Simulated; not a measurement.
# Y6FeAs2, PBE: a self-consistent calculation at fixed positions

Program: an electronic-structure code (development build), plane waves with its own PAW datasets. The cell is a known structure type with other elements put in, then strained and with its atoms displaced. It was generated, and needn't be a real material.

## Input

Lengths are in Å, energies in eV and positions fractional. Keys for the starting density, mixing and convergence are left out.

```yaml
crystal:
  lattice:
    - [8.022492, 0.029011, 0.139554]
    - [-3.986121, 7.054847, -0.24855]
    - [0.071727, -0.106099, 4.150981]
  atoms:
    - { symbol: "Y", position: [0.228519, 0.999573, 0.039902] }
    - { symbol: "Y", position: [0.76599, 0.716843, 0.969404] }
    - { symbol: "Y", position: [0.992741, 0.279751, 0.966805] }
    - { symbol: "Y", position: [0.575064, 0.024634, 0.497747] }
    - { symbol: "Y", position: [0.378841, 0.393469, 0.470431] }
    - { symbol: "Y", position: [0.010986, 0.610954, 0.453605] }
    - { symbol: Fe, position: [0.975747, 0.999475, 0.567893] }
    - { symbol: As, position: [0.337683, 0.647869, 0.024282] }
    - { symbol: As, position: [0.697551, 0.31801, 0.041594] }
kpoints:
  mp_grid: { grid: [3, 3, 4], shift: [0.5, 0.5, 0.5] }
magnetization:
  spin_polarized: false
scf:
  occupations: { method: fermi_dirac }
  lower_state_search: "off"
hamiltonian:
  pseudopotentials: { kind: paw }
  xc: pbe
basis:
  ecutwfc: 420
```

## Result

- Free energy: -37288.4641 eV per cell, -4143.1627 eV per atom (its zero depends on the PAW datasets)
- Energy extrapolated to zero smearing: -37288.2967 eV per cell
- Valence electrons: 112
- k-points at the start of the run: 18
- Spin: not polarised

Electrons near each atom are the smooth valence density's integral over a sphere (radii in Å: Y 1.40, Fe 1.40, As 1.40). The spheres may overlap, only waves up to 11 Å⁻¹ are summed, and the values aren't ionic charges.

| Atom | Electrons |
|---|---|
| Y 1 | 8.95 |
| Y 2 | 8.93 |
| Y 3 | 9.07 |
| Y 4 | 8.80 |
| Y 5 | 8.83 |
| Y 6 | 8.92 |
| Fe 7 | 15.49 |
| As 8 | 14.06 |
| As 9 | 14.24 |

Long-wave Fourier components of the smooth valence density, as its integral over the cell times exp(-iG·r), in electrons:

| h k l | d, Å | Re | Im |
|---|---|---|---|
| 0 1 0 | 7.062 | 1.49 | -2.71 |
| 1 0 0 | 6.999 | 9.05 | 1.18 |
| 1 -1 0 | 6.948 | 0.61 | 0.88 |
| 0 0 1 | 4.145 | 11.3 | -1.79 |
| 1 1 0 | 4.075 | 20.1 | 3.19 |
| 1 -2 0 | 4.045 | 15.6 | -9.97 |
| 2 -1 0 | 4.009 | 23.3 | -6.28 |
| 0 1 -1 | 3.657 | -15.1 | -7.87 |
| 1 -1 1 | 3.650 | -18.0 | 9.35 |
| 1 0 1 | 3.575 | -12.1 | 8.61 |
| 1 0 -1 | 3.558 | -5.77 | -6.05 |
| 0 2 0 | 3.531 | 4.97 | -4.42 |
| 2 0 0 | 3.499 | 2.20 | 7.29 |
| 0 1 1 | 3.498 | -16.4 | 7.52 |

This state isn't known to be the ground state.
